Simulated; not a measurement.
# Na2Sc2Se4, r2SCAN0: a self-consistent calculation at fixed positions

Program: an electronic-structure code (development build), plane waves with its own PAW datasets. The cell is strained, with displaced atoms. It was generated, and needn't be a real material.

## Input

Lengths are in Å, energies in eV and positions fractional. Keys for the starting density, mixing and convergence are left out.

```yaml
crystal:
  lattice:
    - [5.625875, 3.203927, -0.061942]
    - [-1.920101, 3.281539, -0.014356]
    - [-0.019501, -2.228146, 6.714439]
  atoms:
    - { symbol: Na, position: [0.006804, 0.993537, 0.990994] }
    - { symbol: Na, position: [0.49367, 0.480213, 0.995826] }
    - { symbol: Sc, position: [0.232604, 0.791519, 0.495608] }
    - { symbol: Sc, position: [0.756945, 0.217836, 0.498711] }
    - { symbol: Se, position: [0.103562, 0.327296, 0.694134] }
    - { symbol: Se, position: [0.630262, 0.890881, 0.738877] }
    - { symbol: Se, position: [0.401722, 0.220965, 0.307752] }
    - { symbol: Se, position: [0.867894, 0.584684, 0.278979] }
kpoints:
  mp_grid: { grid: [2, 3, 2], shift: [0, 0, 0] }
magnetization:
  spin_polarized: false
scf:
  occupations: { method: fermi_dirac }
hamiltonian:
  pseudopotentials: { kind: paw }
  xc: r2scan0
basis:
  ecutwfc: 500
```

## Result

The hybrid ran on the mesh above. Its free energy and density were then corrected to a 3×5×3 mesh, by adding the change that an r2SCAN run showed between the two meshes.

- Free energy: -29179.8625 eV per cell, -3647.4828 eV per atom (its zero depends on the PAW datasets)
- Valence electrons: 104
- k-points at the start of the run: 8
- Spin: not polarised

Electrons near each atom are the smooth valence density's integral over a sphere (radii in Å: Na 1.40, Sc 1.40, Se 1.40). The spheres may overlap, only waves up to 11 Å⁻¹ are summed, and the values aren't ionic charges.

| Atom | Electrons |
|---|---|
| Na 1 | 8.32 |
| Na 2 | 8.34 |
| Sc 3 | 9.65 |
| Sc 4 | 9.78 |
| Se 5 | 15.43 |
| Se 6 | 15.26 |
| Se 7 | 15.33 |
| Se 8 | 15.32 |

Long-wave Fourier components of the smooth valence density, as its integral over the cell times exp(-iG·r), in electrons:

| h k l | d, Å | Re | Im |
|---|---|---|---|
| 0 0 1 | 6.696 | -16.5 | 0.64 |
| 1 0 0 | 6.372 | 0.96 | 3.59 |
| 1 0 -1 | 5.088 | -2.32 | 0.07 |
| 1 0 1 | 4.254 | -1.87 | 4.71 |
| 0 1 -1 | 3.665 | 1.73 | -6.75 |
| 0 1 0 | 3.650 | -1.18 | -9.70 |
| 0 0 2 | 3.348 | -12.9 | 4.40 |
| 1 -1 0 | 3.253 | 4.67 | -0.80 |
| 1 1 -1 | 3.227 | 2.67 | 2.68 |
| 1 0 -2 | 3.207 | 3.18 | 1.38 |
| 2 0 0 | 3.186 | 5.74 | -1.12 |
| 1 -1 1 | 3.128 | -18.2 | 0.28 |
| 2 0 -1 | 3.098 | -18.2 | -0.87 |
| 1 1 0 | 3.087 | -13.9 | 2.42 |

This state isn't known to be the ground state.
